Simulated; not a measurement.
# Tb2P2, PBE: a self-consistent calculation at fixed positions

Program: an electronic-structure code (development build), plane waves with its own PAW datasets. The cell is a known structure type with other elements put in, at an estimated volume. It was generated, and needn't be a real material.

## Input

Lengths are in Å, energies in eV and positions fractional. Keys for the starting density, mixing and convergence are left out.

```yaml
crystal:
  lattice:
    - [2.904081, 5.808162, 2.904081]
    - [2.904081, 0.0, 2.904081]
    - [-2.904081, 0.0, 2.904081]
  atoms:
    - { symbol: Tb, position: [0.0, 0.5, 0.5], spin: 6.0 }
    - { symbol: Tb, position: [0.5, 0.5, 0.0], spin: -6.0 }
    - { symbol: P, position: [0.0, 0.0, 0.0] }
    - { symbol: P, position: [0.5, 0.0, 0.5] }
kpoints:
  mp_grid: { grid: [3, 5, 5], shift: [0.0, 0.5, 0.0] }
magnetization:
  spin_polarized: true
scf:
  occupations: { method: methfessel_paxton, width: 0.0578 }
hamiltonian:
  pseudopotentials: { kind: paw }
  xc: pbe
basis:
  ecutwfc: 420
```

## Result

- Free energy: -21405.0860 eV per cell, -5351.2715 eV per atom (its zero depends on the PAW datasets)
- Energy extrapolated to zero smearing: -21405.0860 eV per cell
- Valence electrons: 48
- k-points at the start of the run: 24
- Spin: collinear
- Total spin moment of the cell: about 0.0 μB

Electrons near each atom are the smooth valence density's integral over a sphere (radii in Å: Tb 1.40, P 1.39). The spheres may overlap, only waves up to 11 Å⁻¹ are summed, and the values aren't ionic charges. The spin moments are the program's own, from other spheres that don't overlap.

| Atom | Electrons | Spin moment, μB |
|---|---|---|
| Tb 1 | 16.67 | 5.87 |
| Tb 2 | 16.67 | -5.87 |
| P 3 | 4.55 | 0.00 |
| P 4 | 4.55 | 0.01 |

Long-wave Fourier components of the smooth valence density, as its integral over the cell times exp(-iG·r), in electrons:

| h k l | d, Å | Re | Im |
|---|---|---|---|
| 0 1 0 | 3.353 | -20.3 | 0.00 |
| 1 0 1 | 3.353 | -20.3 | 0.00 |
| 1 0 -1 | 3.353 | -20.3 | 0.00 |
| 2 1 0 | 3.353 | -20.3 | 0.00 |
| 1 1 -1 | 2.904 | 25.8 | 0.00 |
| 1 1 1 | 2.904 | 25.8 | 0.00 |
| 2 0 0 | 2.904 | 25.8 | 0.00 |
| 1 -1 1 | 2.054 | 16.5 | 0.00 |
| 2 2 0 | 2.054 | 16.5 | 0.00 |
| 3 1 1 | 2.054 | 16.5 | 0.00 |
| 3 1 -1 | 2.054 | 16.5 | 0.00 |
| 0 0 2 | 2.054 | 16.5 | 0.00 |
| 1 -1 -1 | 2.054 | 16.5 | 0.00 |
| 0 1 2 | 1.751 | -12.6 | 0.00 |

This state isn't known to be the ground state. An open f shell has many self-consistent states, and a run often ends in a higher one.
